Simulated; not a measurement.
# H, r2SCAN: a self-consistent calculation at fixed positions

Program: an electronic-structure code (development build), plane waves with its own PAW datasets. The system is an isolated atom, molecule or cluster in a periodic box.

## Input

Lengths are in Å, energies in eV and positions fractional. Keys for the starting density, mixing and convergence are left out.

```yaml
crystal:
  lattice:
    - [8.128238, 0.0, 0.0]
    - [0.0, 7.795311, 0.0]
    - [0.0, 0.0, 8.009185]
  atoms:
    - { symbol: H, position: [0.5, 0.5, 0.5], spin: 1.0 }
kpoints:
  mp_grid: { grid: [1, 1, 1], shift: [0.0, 0.0, 0.0] }
magnetization:
  spin_polarized: true
scf:
  occupations: { method: fermi_dirac }
hamiltonian:
  pseudopotentials: { kind: paw }
  xc: r2scan
basis:
  ecutwfc: 500
```

## Result

- Free energy: -13.6108 eV per cell, -13.6108 eV per atom (its zero depends on the PAW datasets)
- Energy extrapolated to zero smearing: -13.6108 eV per cell
- Valence electrons: 1
- k-points at the start of the run: 1
- Spin: collinear
- Total spin moment of the cell: about 1.0 μB

Electrons near each atom are the smooth valence density's integral over a sphere (radii in Å: H 0.66). The spheres may overlap, only waves up to 11 Å⁻¹ are summed, and the values aren't ionic charges. The spin moments are the program's own, from other spheres that don't overlap.

| Atom | Electrons | Spin moment, μB |
|---|---|---|
| H 1 | 0.45 | 1.00 |

Long-wave Fourier components of the smooth valence density, as its integral over the cell times exp(-iG·r), in electrons:

| h k l | d, Å | Re | Im |
|---|---|---|---|
| 1 0 0 | 8.128 | -0.92 | 0.00 |
| 0 0 1 | 8.009 | -0.92 | 0.00 |
| 0 1 0 | 7.795 | -0.91 | 0.00 |
| 1 0 1 | 5.705 | 0.84 | 0.00 |
| 1 0 -1 | 5.705 | 0.84 | 0.00 |
| 1 1 0 | 5.626 | 0.84 | 0.00 |
| 1 -1 0 | 5.626 | 0.84 | 0.00 |
| 0 1 1 | 5.586 | 0.84 | 0.00 |
| 0 1 -1 | 5.586 | 0.84 | 0.00 |
| 1 1 1 | 4.604 | -0.78 | 0.00 |
| 1 1 -1 | 4.604 | -0.78 | 0.00 |
| 1 -1 1 | 4.604 | -0.78 | 0.00 |
| 1 -1 -1 | 4.604 | -0.78 | 0.00 |
| 2 0 0 | 4.064 | 0.73 | 0.00 |

This state isn't known to be the ground state.
